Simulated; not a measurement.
# HSiGaCa, a composed functional: a self-consistent calculation at fixed positions

Program: an electronic-structure code (development build), plane waves with its own PAW datasets. The cell matches entry 4124017 of the Crystallography Open Database, at 0.986 times its volume per atom.

## Input

Lengths are in Å, energies in eV and positions fractional. Keys for the starting density, mixing and convergence are left out.

```yaml
crystal:
  lattice:
    - [4.072098, 0.0, 0.0]
    - [-2.036049, 3.526543, 0.0]
    - [0.0, 0.0, 4.740678]
  atoms:
    - { symbol: H, position: [0.6667, 0.3333, 0.925] }
    - { symbol: Si, position: [0.3333, 0.6667, 0.4337] }
    - { symbol: Ga, position: [0.6667, 0.3333, 0.5568] }
    - { symbol: Ca, position: [0.0, 0.0, 0.0] }
kpoints:
  mp_grid: { grid: [5, 5, 4], shift: [0.0, 0.0, 0.0] }
magnetization:
  spin_polarized: false
scf:
  occupations: { method: tetrahedron }
  lower_state_search: "off"
hamiltonian:
  pseudopotentials: { kind: paw }
  xc: { exchange: r2scan, correlation: pbesol }
basis:
  ecutwfc: 500
```

## Result

- Free energy: -6280.0639 eV per cell, -1570.0160 eV per atom (its zero depends on the PAW datasets)
- Valence electrons: 28
- k-points at the start of the run: 33
- Spin: not polarised

Electrons near each atom are the smooth valence density's integral over a sphere (radii in Å: H 0.66, Si 1.40, Ga 1.40, Ca 1.40). The spheres may overlap, only waves up to 11 Å⁻¹ are summed, and the values aren't ionic charges.

| Atom | Electrons |
|---|---|
| H 1 | 0.70 |
| Si 2 | 3.44 |
| Ga 3 | 12.32 |
| Ca 4 | 8.40 |

Long-wave Fourier components of the smooth valence density, as its integral over the cell times exp(-iG·r), in electrons:

| h k l | d, Å | Re | Im |
|---|---|---|---|
| 0 0 1 | 4.741 | -4.28 | 3.21 |
| 0 1 0 | 3.526 | 0.07 | -7.77 |
| 1 0 0 | 3.526 | 0.07 | 7.77 |
| 1 -1 0 | 3.526 | 0.06 | -7.76 |
| 0 1 1 | 2.829 | 12.8 | 4.40 |
| 0 1 -1 | 2.829 | 6.24 | 7.39 |
| 1 0 1 | 2.829 | 6.24 | -7.39 |
| 1 0 -1 | 2.829 | 12.8 | -4.40 |
| 1 -1 1 | 2.829 | 12.8 | 4.39 |
| 1 -1 -1 | 2.829 | 6.24 | 7.39 |
| 0 0 2 | 2.370 | 11.1 | -4.45 |
| 1 1 0 | 2.036 | 11.2 | 0.00 |
| 1 -2 0 | 2.036 | 11.2 | 0.00 |
| 2 -1 0 | 2.036 | 11.2 | 0.00 |

This state isn't known to be the ground state.
